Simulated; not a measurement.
# Sr2Cu6P5, a composed functional: a self-consistent calculation at fixed positions

Program: an electronic-structure code (development build), plane waves with its own PAW datasets. The cell is strained, with displaced atoms. It was generated, and needn't be a real material.

## Input

Lengths are in Å, energies in eV and positions fractional. Keys for the starting density, mixing and convergence are left out.

```yaml
crystal:
  lattice:
    - [-0.002245, 4.009973, -0.014464]
    - [4.030002, -0.002245, -0.009866]
    - [2.043419, 2.047174, -12.136663]
  atoms:
    - { symbol: Sr, position: [0.346408, 0.384952, 0.308464] }
    - { symbol: Sr, position: [0.597912, 0.667129, 0.710642] }
    - { symbol: Cu, position: [0.077117, 0.556521, 0.88362] }
    - { symbol: Cu, position: [0.5796, 0.030737, 0.908723] }
    - { symbol: Cu, position: [0.924118, 0.454245, 0.088895] }
    - { symbol: Cu, position: [0.468374, 0.884539, 0.102548] }
    - { symbol: Cu, position: [0.74978, 0.253241, 0.464359] }
    - { symbol: Cu, position: [0.227687, 0.816656, 0.501072] }
    - { symbol: P, position: [0.503011, 0.473737, 0.979842] }
    - { symbol: P, position: [0.08523, 0.140646, 0.789477] }
    - { symbol: P, position: [0.888051, 0.90072, 0.20347] }
    - { symbol: P, position: [0.166418, 0.222448, 0.618367] }
    - { symbol: P, position: [0.791821, 0.836521, 0.419727] }
kpoints:
  mp_grid: { grid: [5, 5, 2], shift: [0.5, 0.0, 0.0] }
magnetization:
  spin_polarized: false
scf:
  occupations: { method: fermi_dirac, width: 0.0636 }
  lower_state_search: "off"
hamiltonian:
  pseudopotentials: { kind: paw }
  xc: { exchange: slater, correlation: lda }
basis:
  ecutwfc: 420
```

## Result

- Free energy: -49856.7987 eV per cell, -3835.1384 eV per atom (its zero depends on the PAW datasets)
- Energy extrapolated to zero smearing: -49856.7747 eV per cell
- Valence electrons: 159
- k-points at the start of the run: 26
- Spin: not polarised

Electrons near each atom are the smooth valence density's integral over a sphere (radii in Å: Sr 1.40, Cu 1.40, P 1.39). The spheres may overlap, only waves up to 11 Å⁻¹ are summed, and the values aren't ionic charges.

| Atom | Electrons |
|---|---|
| Sr 1 | 8.22 |
| Sr 2 | 8.31 |
| Cu 3 | 19.05 |
| Cu 4 | 19.08 |
| Cu 5 | 18.77 |
| Cu 6 | 18.85 |
| Cu 7 | 19.31 |
| Cu 8 | 19.03 |
| P 9 | 5.13 |
| P 10 | 5.09 |
| P 11 | 4.66 |
| P 12 | 4.85 |
| P 13 | 5.64 |

Long-wave Fourier components of the smooth valence density, as its integral over the cell times exp(-iG·r), in electrons:

| h k l | d, Å | Re | Im |
|---|---|---|---|
| 0 0 1 | 12.124 | 17.4 | -0.64 |
| 0 0 2 | 6.062 | 41.9 | 9.82 |
| 0 0 3 | 4.041 | -38.4 | -13.5 |
| 0 1 1 | 3.979 | -12.6 | 6.51 |
| 0 1 0 | 3.972 | -0.93 | 7.20 |
| 1 0 1 | 3.961 | -0.30 | 8.16 |
| 1 0 0 | 3.952 | -3.78 | 3.81 |
| 0 1 2 | 3.614 | 21.2 | -0.44 |
| 1 0 2 | 3.603 | -0.20 | 6.82 |
| 0 1 -1 | 3.599 | -4.18 | 6.92 |
| 1 0 -1 | 3.582 | -8.67 | 2.66 |
| 0 1 3 | 3.107 | -10.7 | -3.14 |
| 1 0 3 | 3.101 | 5.07 | 2.59 |
| 0 1 -2 | 3.092 | -3.64 | 0.11 |

This state isn't known to be the ground state.
